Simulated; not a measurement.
# O3PbTi, a composed functional: a self-consistent calculation at fixed positions

Program: an electronic-structure code (development build), plane waves with its own PAW datasets. The cell is strained, with displaced atoms. It was generated, and needn't be a real material.

## Input

Lengths are in Å, energies in eV and positions fractional. Keys for the starting density, mixing and convergence are left out.

```yaml
crystal:
  lattice:
    - [3.87238149, 0.01373586, -0.02751088]
    - [0.01373586, 3.83094896, -0.00303712]
    - [-0.02913803, -0.00321676, 4.11284564]
  atoms:
    - { symbol: O, position: [0.47324974, 0.98714775, 0.61226076] }
    - { symbol: O, position: [0.00766943, 0.50293238, 0.62253878] }
    - { symbol: O, position: [0.48720553, 0.48687511, 0.11709569] }
    - { symbol: Pb, position: [0.99906765, 0.00249668, 0.00770997] }
    - { symbol: Ti, position: [0.47233509, 0.51299516, 0.54815142] }
kpoints:
  mp_grid: { grid: [5, 5, 5], shift: [0.5, 0.0, 0.5] }
magnetization:
  spin_polarized: false
scf:
  occupations: { method: fermi_dirac, width: 0.1136 }
  lower_state_search: "off"
hamiltonian:
  pseudopotentials: { kind: paw }
  xc: { exchange: slater, correlation: pbe }
basis:
  ecutwfc: 420
```

## Result

- Free energy: -15579.3843 eV per cell, -3115.8769 eV per atom (its zero depends on the PAW datasets)
- Energy extrapolated to zero smearing: -15579.3843 eV per cell
- Valence electrons: 44
- k-points at the start of the run: 63
- Spin: not polarised

Electrons near each atom are the smooth valence density's integral over a sphere (radii in Å: O 0.95, Pb 1.40, Ti 1.40). The spheres may overlap, only waves up to 11 Å⁻¹ are summed, and the values aren't ionic charges.

| Atom | Electrons |
|---|---|
| O 1 | 5.67 |
| O 2 | 5.67 |
| O 3 | 5.63 |
| Pb 4 | 11.86 |
| Ti 5 | 12.44 |

Long-wave Fourier components of the smooth valence density, as the integral over the cell of the density times exp(-iG·r), in electrons:

| h k l | d, Å | Re | Im |
|---|---|---|---|
| 0 0 1 | 4.112 | -2.60 | 5.56 |
| 1 0 0 | 3.872 | -4.11 | -2.92 |
| 0 1 0 | 3.831 | -4.28 | 0.65 |
| 1 0 -1 | 2.839 | 9.69 | 0.89 |
| 0 1 -1 | 2.805 | 10.8 | -1.49 |
| 0 1 1 | 2.801 | 9.36 | -0.95 |
| 1 0 1 | 2.799 | 11.0 | 2.36 |
| 1 1 0 | 2.733 | 9.23 | 0.49 |
| 1 -1 0 | 2.714 | 8.91 | 1.61 |
| 1 1 -1 | 2.288 | 7.06 | 6.02 |
| 1 -1 -1 | 2.274 | 8.20 | 4.65 |
| 1 1 1 | 2.265 | 8.20 | -5.21 |
| 1 -1 1 | 2.256 | 7.48 | -6.78 |
| 0 0 2 | 2.056 | 9.37 | -12.5 |

This state isn't known to be the ground state.
